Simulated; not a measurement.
# SrSb2Cd2, a composed functional: a self-consistent calculation at fixed positions

Program: an electronic-structure code (development build), plane waves with its own PAW datasets. The cell is a known structure type with other elements put in, then strained and with its atoms displaced. It was generated, and needn't be a real material.

## Input

Lengths are in Å, energies in eV and positions fractional. Keys for the starting density, mixing and convergence are left out.

```yaml
crystal:
  lattice:
    - [-0.095545, 4.826641, -0.060227]
    - [4.85996, -0.095545, 0.209242]
    - [2.115378, 2.442351, -6.180884]
  atoms:
    - { symbol: Sr, position: [0.991976, 0.927224, 0.018616] }
    - { symbol: Sb, position: [0.348613, 0.337628, 0.236347] }
    - { symbol: Sb, position: [0.577582, 0.55488, 0.812314] }
    - { symbol: Cd, position: [0.738437, 0.264943, 0.509627] }
    - { symbol: Cd, position: [0.203944, 0.738694, 0.503354] }
kpoints:
  mp_grid: { grid: [4, 4, 3], shift: [0.5, 0.5, 0.5] }
magnetization:
  spin_polarized: false
scf:
  occupations: { method: gaussian, width: 0.0104 }
  lower_state_search: "off"
hamiltonian:
  pseudopotentials: { kind: paw }
  xc: { exchange: { rpbe: 0.14, slater: 0.86 }, correlation: pbe }
basis:
  ecutwfc: 420
```

## Result

- Free energy: -32221.7545 eV per cell, -6444.3509 eV per atom (its zero depends on the PAW datasets)
- Energy extrapolated to zero smearing: -32221.7545 eV per cell
- Valence electrons: 80
- k-points at the start of the run: 24
- Spin: not polarised

Electrons near each atom are the smooth valence density's integral over a sphere (radii in Å: Sr 1.40, Sb 1.40, Cd 1.40). The spheres may overlap, only waves up to 11 Å⁻¹ are summed, and the values aren't ionic charges.

| Atom | Electrons |
|---|---|
| Sr 1 | 7.96 |
| Sb 2 | 13.19 |
| Sb 3 | 13.18 |
| Cd 4 | 18.72 |
| Cd 5 | 18.69 |

Long-wave Fourier components of the smooth valence density, as its integral over the cell times exp(-iG·r), in electrons:

| h k l | d, Å | Re | Im |
|---|---|---|---|
| 0 0 1 | 6.237 | -22.0 | -0.36 |
| 0 1 0 | 4.651 | -13.8 | -2.96 |
| 1 0 1 | 4.532 | -16.4 | -2.55 |
| 1 0 0 | 4.465 | -6.79 | -3.02 |
| 0 1 1 | 4.391 | -8.43 | -1.35 |
| 1 -1 0 | 3.484 | -4.20 | -9.86 |
| 1 1 1 | 3.355 | -5.58 | 6.13 |
| 0 1 -1 | 3.296 | 13.3 | 6.69 |
| 1 0 2 | 3.184 | 15.7 | -0.99 |
| 1 -1 1 | 3.147 | 36.3 | 0.47 |
| 0 0 2 | 3.119 | 16.5 | 1.59 |
| 1 0 -1 | 3.115 | 10.1 | 3.43 |
| 0 1 2 | 3.030 | 8.31 | 1.57 |
| 1 1 0 | 3.009 | 32.5 | 8.27 |

This state isn't known to be the ground state.
